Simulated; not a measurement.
# Ir4Ce2Si4, r2SCAN: a self-consistent calculation at fixed positions

Program: an electronic-structure code (development build), plane waves with its own PAW datasets. The cell is a known structure type with other elements put in, then strained and with its atoms displaced. It was generated, and needn't be a real material.

## Input

Lengths are in Å, energies in eV and positions fractional. Keys for the starting density, mixing and convergence are left out.

```yaml
crystal:
  lattice:
    - [4.212496, -0.06228, -0.01098]
    - [-0.06228, 4.249499, 0.033457]
    - [-0.024512, 0.074692, 9.04435]
  atoms:
    - { symbol: Ir, position: [0.006, 0.55103, 0.647648], spin: 1.0 }
    - { symbol: Ir, position: [0.498313, 0.942567, 0.338714], spin: 1.0 }
    - { symbol: Ce, position: [0.974543, 0.55172, 0.226816], spin: 1.0 }
    - { symbol: Ce, position: [0.491402, 0.947272, 0.749174], spin: 1.0 }
    - { symbol: Si, position: [0.984615, 0.062303, 0.508998], spin: 0.0 }
    - { symbol: Si, position: [0.518766, 0.559918, 0.498398], spin: 0.0 }
    - { symbol: Ir, position: [0.949247, 0.004341, 0.003873], spin: 1.0 }
    - { symbol: Ir, position: [0.532814, 0.482204, 0.968564], spin: 1.0 }
    - { symbol: Si, position: [0.04075, 0.482108, 0.911062], spin: 0.0 }
    - { symbol: Si, position: [0.431375, 0.023609, 0.126386], spin: 0.0 }
kpoints:
  mp_grid: { grid: [4, 4, 2], shift: [0.5, 0.0, 0.0] }
magnetization:
  spin_polarized: true
scf:
  occupations: { method: fermi_dirac }
hamiltonian:
  pseudopotentials: { kind: paw }
  xc: r2scan
basis:
  ecutwfc: 500
```

## Result

- Free energy: -63535.0887 eV per cell, -6353.5089 eV per atom (its zero depends on the PAW datasets)
- Energy extrapolated to zero smearing: -63534.9631 eV per cell
- Valence electrons: 108
- k-points at the start of the run: 16
- Spin: collinear, with every site's spin moment under 0.01 μB

Electrons near each atom are the smooth valence density's integral over a sphere (radii in Å: Ir 1.40, Ce 1.40, Si 1.40). The spheres may overlap, only waves up to 11 Å⁻¹ are summed, and the values aren't ionic charges.

| Atom | Electrons |
|---|---|
| Ir 1 | 16.39 |
| Ir 2 | 16.72 |
| Ce 3 | 9.52 |
| Ce 4 | 9.53 |
| Si 5 | 3.54 |
| Si 6 | 3.91 |
| Ir 7 | 16.63 |
| Ir 8 | 16.68 |
| Si 9 | 5.03 |
| Si 10 | 4.97 |

Long-wave Fourier components of the smooth valence density, as its integral over the cell times exp(-iG·r), in electrons:

| h k l | d, Å | Re | Im |
|---|---|---|---|
| 0 0 1 | 9.043 | 13.5 | 1.60 |
| 0 0 2 | 4.522 | 6.44 | 0.92 |
| 0 1 0 | 4.248 | -0.14 | 11.0 |
| 1 0 0 | 4.211 | -0.35 | 5.79 |
| 0 1 1 | 3.869 | 0.74 | -18.1 |
| 1 0 -1 | 3.825 | -0.59 | -1.67 |
| 0 1 -1 | 3.821 | -0.77 | 5.41 |
| 1 0 1 | 3.810 | 1.26 | 12.5 |
| 0 1 2 | 3.121 | -0.87 | 5.36 |
| 1 0 -2 | 3.089 | 3.88 | 27.9 |
| 1 0 2 | 3.074 | 2.07 | -17.9 |
| 0 1 -2 | 3.071 | -2.08 | -19.4 |
| 1 -1 0 | 3.035 | -8.54 | 0.69 |
| 0 0 3 | 3.014 | 33.0 | 7.56 |

This state isn't known to be the ground state. An open f shell has many self-consistent states, and a run often ends in a higher one.
